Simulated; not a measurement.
# CaF6Zr, PBE: a self-consistent calculation at fixed positions

Program: an electronic-structure code (development build), plane waves with its own PAW datasets. The cell is a slab in vacuum. It was generated, and needn't be a real material.

## Input

Lengths are in Å, energies in eV and positions fractional. Keys for the starting density, mixing and convergence are left out.

```yaml
crystal:
  lattice:
    - [5.802885, 0.0, 0.0]
    - [-2.855896, -5.001507, 0.0]
    - [0.0, 0.0, 19.52230472]
  atoms:
    - { symbol: Ca, position: [0.457401, 0.537596, 0.40644221] }
    - { symbol: F, position: [0.072546, 0.341241, 0.4634385] }
    - { symbol: F, position: [0.896031, 0.990204, 0.58560994] }
    - { symbol: F, position: [0.890747, 0.487121, 0.58423845] }
    - { symbol: F, position: [0.491021, 0.036351, 0.59355779] }
    - { symbol: F, position: [0.667818, 0.888024, 0.47098043] }
    - { symbol: F, position: [0.669501, 0.390836, 0.47108998] }
    - { symbol: Zr, position: [0.782886, 0.194553, 0.52969215] }
kpoints:
  mp_grid: { grid: [4, 4, 1], shift: [0.5, 0.0, 0.0] }
magnetization:
  spin_polarized: false
scf:
  occupations: { method: fermi_dirac }
hamiltonian:
  pseudopotentials: { kind: paw }
  xc: pbe
basis:
  ecutwfc: 420
```

## Result

- Free energy: -10858.3781 eV per cell, -1357.2973 eV per atom (its zero depends on the PAW datasets)
- Energy extrapolated to zero smearing: -10858.3333 eV per cell
- Valence electrons: 64
- k-points at the start of the run: 8
- Spin: not polarised

Electrons near each atom are the smooth valence density's integral over a sphere (radii in Å: Ca 1.40, F 0.96, Zr 1.40). The spheres may overlap, only waves up to 11 Å⁻¹ are summed, and the values aren't ionic charges.

| Atom | Electrons |
|---|---|
| Ca 1 | 8.47 |
| F 2 | 6.78 |
| F 3 | 6.69 |
| F 4 | 6.77 |
| F 5 | 6.69 |
| F 6 | 6.79 |
| F 7 | 6.78 |
| Zr 8 | 11.41 |

Long-wave Fourier components of the smooth valence density, as its integral over the cell times exp(-iG·r), in electrons:

| h k l | d, Å | Re | Im |
|---|---|---|---|
| 0 0 1 | 19.522 | -58.0 | 4.13 |
| 0 0 2 | 9.761 | 42.2 | -6.52 |
| 0 0 3 | 6.507 | -21.8 | 5.89 |
| 1 0 0 | 5.039 | -2.18 | 22.8 |
| 0 1 0 | 5.002 | -1.54 | -13.3 |
| 1 -1 0 | 5.000 | -7.72 | 12.7 |
| 0 0 4 | 4.881 | 3.18 | -2.00 |
| 1 0 1 | 4.879 | -3.68 | -16.0 |
| 1 0 -1 | 4.879 | 6.45 | -27.3 |
| 0 1 1 | 4.845 | 3.40 | 21.8 |
| 0 1 -1 | 4.845 | -0.63 | 4.04 |
| 1 -1 1 | 4.843 | 11.2 | -20.1 |
| 1 -1 -1 | 4.843 | 3.85 | -3.93 |
| 1 0 2 | 4.478 | 8.97 | 8.78 |

This state isn't known to be the ground state.
